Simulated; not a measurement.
# SnSe4Cu2Mn, PBE: a self-consistent calculation at fixed positions

Program: an electronic-structure code (development build), plane waves with its own PAW datasets. The cell is a known structure type with other elements put in, then strained and with its atoms displaced. It was generated, and needn't be a real material.

## Input

Lengths are in Å, energies in eV and positions fractional. Keys for the starting density, mixing and convergence are left out.

```yaml
crystal:
  lattice:
    - [-0.039597, 5.682342, 0.046005]
    - [5.78551, -0.039597, -0.034223]
    - [2.907063, 2.775524, -5.685796]
  atoms:
    - { symbol: Sn, position: [0.501926, 0.481512, 0.9731] }
    - { symbol: Se, position: [0.678192, 0.674248, 0.235521] }
    - { symbol: Se, position: [0.375434, 0.920248, 0.727694] }
    - { symbol: Se, position: [0.130677, 0.152829, 0.228889] }
    - { symbol: Se, position: [0.881362, 0.335699, 0.790731] }
    - { symbol: Cu, position: [0.743061, 0.228312, 0.541214] }
    - { symbol: Cu, position: [0.204523, 0.714768, 0.538569] }
    - { symbol: Mn, position: [0.008955, 0.03983, 0.988304] }
kpoints:
  mp_grid: { grid: [4, 4, 3], shift: [0.0, 0.5, 0.0] }
magnetization:
  spin_polarized: false
scf:
  occupations: { method: fermi_dirac }
  lower_state_search: "off"
hamiltonian:
  pseudopotentials: { kind: paw }
  xc: pbe
basis:
  ecutwfc: 420
```

## Result

- Free energy: -45048.7501 eV per cell, -5631.0938 eV per atom (its zero depends on the PAW datasets)
- Energy extrapolated to zero smearing: -45048.6405 eV per cell
- Valence electrons: 131
- k-points at the start of the run: 24
- Spin: not polarised

Electrons near each atom are the smooth valence density's integral over a sphere (radii in Å: Sn 1.40, Se 1.40, Cu 1.40, Mn 1.40). The spheres may overlap, only waves up to 11 Å⁻¹ are summed, and the values aren't ionic charges.

| Atom | Electrons |
|---|---|
| Sn 1 | 12.44 |
| Se 2 | 14.96 |
| Se 3 | 15.12 |
| Se 4 | 15.25 |
| Se 5 | 15.58 |
| Cu 6 | 18.51 |
| Cu 7 | 18.34 |
| Mn 8 | 15.02 |

Long-wave Fourier components of the smooth valence density, as its integral over the cell times exp(-iG·r), in electrons:

| h k l | d, Å | Re | Im |
|---|---|---|---|
| 0 0 1 | 5.691 | -4.28 | 11.1 |
| 0 1 1 | 5.182 | 6.72 | -6.23 |
| 0 1 0 | 5.133 | 6.72 | -8.97 |
| 1 0 0 | 5.116 | 9.61 | 2.06 |
| 1 0 1 | 5.051 | 5.19 | -0.80 |
| 1 -1 0 | 4.081 | -9.73 | 3.07 |
| 1 1 1 | 4.026 | -8.76 | 2.12 |
| 1 -1 -1 | 3.348 | 49.0 | 52.2 |
| 1 1 0 | 3.292 | 37.0 | -35.1 |
| 1 -1 1 | 3.286 | 51.0 | -47.4 |
| 1 1 2 | 3.282 | 56.1 | 41.5 |
| 0 1 2 | 3.190 | 1.37 | -8.34 |
| 1 0 -1 | 3.179 | 0.69 | 4.32 |
| 0 1 -1 | 3.155 | -4.55 | -8.97 |

This state isn't known to be the ground state.
